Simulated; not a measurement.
# Cs2MoCl6, PBE: a self-consistent calculation at fixed positions

Program: an electronic-structure code (development build), plane waves with its own PAW datasets. The cell is strained, with displaced atoms. It was generated, and needn't be a real material.

## Input

Lengths are in Å, energies in eV and positions fractional. Keys for the starting density, mixing and convergence are left out.

```yaml
crystal:
  lattice:
    - [-0.006669, 5.145388, 5.173719]
    - [5.12507, 0.014459, 5.152592]
    - [5.124026, 5.123218, 0.015502]
  atoms:
    - { symbol: Cs, position: [0.260422, 0.250365, 0.246752] }
    - { symbol: Cs, position: [0.763864, 0.756659, 0.730392] }
    - { symbol: Mo, position: [0.996883, 0.006418, 0.99944] }
    - { symbol: Cl, position: [0.232493, 0.753473, 0.244244] }
    - { symbol: Cl, position: [0.225618, 0.77595, 0.766547] }
    - { symbol: Cl, position: [0.775799, 0.234542, 0.765804] }
    - { symbol: Cl, position: [0.777262, 0.234089, 0.213136] }
    - { symbol: Cl, position: [0.249547, 0.235204, 0.762526] }
    - { symbol: Cl, position: [0.764909, 0.790987, 0.222187] }
kpoints:
  mp_grid: { grid: [3, 3, 3], shift: [0.0, 0.0, 0.0] }
magnetization:
  spin_polarized: false
scf:
  occupations: { method: fermi_dirac }
  lower_state_search: "off"
hamiltonian:
  pseudopotentials: { kind: paw }
  xc: pbe
basis:
  ecutwfc: 420
```

## Result

- Free energy: -22787.2258 eV per cell, -2531.9140 eV per atom (its zero depends on the PAW datasets)
- Energy extrapolated to zero smearing: -22787.0588 eV per cell
- Valence electrons: 74
- k-points at the start of the run: 14
- Spin: not polarised

Electrons near each atom are the smooth valence density's integral over a sphere (radii in Å: Cs 1.40, Mo 1.40, Cl 1.28). The spheres may overlap, only waves up to 11 Å⁻¹ are summed, and the values aren't ionic charges.

| Atom | Electrons |
|---|---|
| Cs 1 | 6.69 |
| Cs 2 | 6.69 |
| Mo 3 | 12.69 |
| Cl 4 | 6.22 |
| Cl 5 | 6.25 |
| Cl 6 | 6.26 |
| Cl 7 | 6.29 |
| Cl 8 | 6.21 |
| Cl 9 | 6.27 |

Long-wave Fourier components of the smooth valence density, as the integral over the cell of the density times exp(-iG·r), in electrons:

| h k l | d, Å | Re | Im |
|---|---|---|---|
| 1 0 0 | 5.951 | 15.8 | 0.03 |
| 1 1 1 | 5.940 | 16.3 | -0.33 |
| 0 1 0 | 5.918 | 16.1 | -0.64 |
| 0 0 1 | 5.917 | 15.2 | 0.21 |
| 1 1 0 | 5.155 | 10.7 | 2.02 |
| 0 1 1 | 5.128 | 10.9 | -1.65 |
| 1 0 1 | 5.127 | 10.5 | 1.58 |
| 2 1 1 | 3.648 | 8.89 | 0.80 |
| 1 0 -1 | 3.638 | 8.96 | 0.41 |
| 1 2 1 | 3.634 | 9.11 | 0.68 |
| 1 -1 0 | 3.628 | 8.86 | 0.79 |
| 1 1 2 | 3.623 | 8.98 | -0.31 |
| 0 1 -1 | 3.622 | 8.79 | -1.51 |
| 2 1 0 | 3.113 | 8.60 | 0.34 |

This state isn't known to be the ground state.
